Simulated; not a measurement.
# Zr3Ge2, r2SCAN: a self-consistent calculation at fixed positions

Program: an electronic-structure code (development build), plane waves with its own PAW datasets. The cell is a known structure type with other elements put in, then strained and with its atoms displaced. It was generated, and needn't be a real material.

## Input

Lengths are in Å, energies in eV and positions fractional. Keys for the starting density, mixing and convergence are left out.

```yaml
crystal:
  lattice:
    - [4.433918, 0.025883, -0.010476]
    - [-2.194544, 3.817307, 0.013732]
    - [-0.016562, 0.015506, 6.968281]
  atoms:
    - { symbol: Zr, position: [0.329921, 0.687866, 0.634792] }
    - { symbol: Zr, position: [0.682822, 0.346871, 0.377906] }
    - { symbol: Ge, position: [0.367283, 0.682919, 0.218989] }
    - { symbol: Ge, position: [0.649474, 0.302662, 0.751213] }
    - { symbol: Zr, position: [0.993074, 0.000966, 0.005345] }
kpoints:
  mp_grid: { grid: [5, 5, 3], shift: [0.0, 0.5, 0.5] }
magnetization:
  spin_polarized: false
scf:
  occupations: { method: cold, width: 0.0116 }
  lower_state_search: "off"
hamiltonian:
  pseudopotentials: { kind: paw }
  xc: r2scan
basis:
  ecutwfc: 500
```

## Result

- Free energy: -21192.5352 eV per cell, -4238.5070 eV per atom (its zero depends on the PAW datasets)
- Energy extrapolated to zero smearing: -21192.5351 eV per cell
- Valence electrons: 64
- k-points at the start of the run: 38
- Spin: not polarised

Electrons near each atom are the smooth valence density's integral over a sphere (radii in Å: Zr 1.40, Ge 1.40). The spheres may overlap, only waves up to 11 Å⁻¹ are summed, and the values aren't ionic charges.

| Atom | Electrons |
|---|---|
| Zr 1 | 10.07 |
| Zr 2 | 10.03 |
| Ge 3 | 13.17 |
| Ge 4 | 13.32 |
| Zr 5 | 9.73 |

Long-wave Fourier components of the smooth valence density, as its integral over the cell times exp(-iG·r), in electrons:

| h k l | d, Å | Re | Im |
|---|---|---|---|
| 0 0 1 | 6.968 | -1.41 | 0.46 |
| 1 0 0 | 3.857 | -13.3 | 1.35 |
| 0 1 0 | 3.830 | -7.81 | 0.38 |
| 1 -1 0 | 3.818 | -11.9 | 0.83 |
| 0 0 2 | 3.484 | -14.1 | -4.31 |
| 1 0 -1 | 3.377 | 16.6 | -1.60 |
| 1 0 1 | 3.372 | 2.00 | -1.68 |
| 0 1 1 | 3.363 | 20.8 | 2.90 |
| 1 -1 -1 | 3.357 | 0.95 | 5.67 |
| 0 1 -1 | 3.350 | -0.60 | 0.26 |
| 1 -1 1 | 3.339 | 20.9 | -0.07 |
| 1 0 -2 | 2.588 | 26.8 | -2.39 |
| 0 1 2 | 2.583 | 22.6 | 0.23 |
| 1 0 2 | 2.583 | 4.59 | 2.02 |

This state isn't known to be the ground state.
